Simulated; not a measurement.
# SrScTe2, r2SCAN: a self-consistent calculation at fixed positions

Program: an electronic-structure code (development build), plane waves with its own PAW datasets. The cell is a known structure type with other elements put in, at an estimated volume, with no exact symmetry. It was generated, and needn't be a real material.

## Input

Lengths are in Å, energies in eV and positions fractional. Keys for the starting density, mixing and convergence are left out.

```yaml
crystal:
  lattice:
    - [4.33677693, 0.04645795, -0.06663212]
    - [-2.1281552, 3.70877016, 0.03394409]
    - [-2.27353249, 1.22206151, 7.69930809]
  atoms:
    - { symbol: Sr, position: [0.97585, 0.00394, 0.998395] }
    - { symbol: Sc, position: [0.481545, 0.513196, 0.516941] }
    - { symbol: Te, position: [0.225432, 0.676174, 0.705561] }
    - { symbol: Te, position: [0.704681, 0.187272, 0.286366] }
kpoints:
  mp_grid: { grid: [5, 5, 3], shift: [0.5, 0.0, 0.5] }
magnetization:
  spin_polarized: false
scf:
  occupations: { method: fermi_dirac }
  lower_state_search: "off"
hamiltonian:
  pseudopotentials: { kind: paw }
  xc: r2scan
basis:
  ecutwfc: 500
```

## Result

- Free energy: -19690.9459 eV per cell, -4922.7365 eV per atom (its zero depends on the PAW datasets)
- Energy extrapolated to zero smearing: -19690.9010 eV per cell
- Valence electrons: 53
- k-points at the start of the run: 38
- Spin: not polarised

Electrons near each atom are the smooth valence density's integral over a sphere (radii in Å: Sr 1.40, Sc 1.40, Te 1.40). The spheres may overlap, only waves up to 11 Å⁻¹ are summed, and the values aren't ionic charges.

| Atom | Electrons |
|---|---|
| Sr 1 | 8.03 |
| Sc 2 | 9.53 |
| Te 3 | 14.35 |
| Te 4 | 14.25 |

Long-wave Fourier components of the smooth valence density, as its integral over the cell times exp(-iG·r), in electrons:

| h k l | d, Å | Re | Im |
|---|---|---|---|
| 0 0 1 | 7.663 | -8.60 | 0.92 |
| 0 0 2 | 3.832 | -6.74 | -2.48 |
| 1 0 0 | 3.718 | -3.11 | -0.31 |
| 0 1 0 | 3.683 | -2.32 | 0.16 |
| 1 -1 -1 | 3.682 | 6.12 | -3.08 |
| 1 0 -1 | 3.623 | -7.84 | -1.62 |
| 0 1 1 | 3.550 | -6.08 | -10.6 |
| 1 -1 0 | 3.506 | -8.53 | 6.85 |
| 1 -1 -2 | 3.158 | 26.4 | -0.74 |
| 0 1 -1 | 3.128 | 28.9 | 7.44 |
| 1 0 1 | 3.123 | 29.8 | 5.47 |
| 1 0 -2 | 2.960 | 8.56 | 0.28 |
| 0 1 2 | 2.898 | 6.94 | 6.16 |
| 1 -1 1 | 2.852 | 0.91 | -0.30 |

This state isn't known to be the ground state.
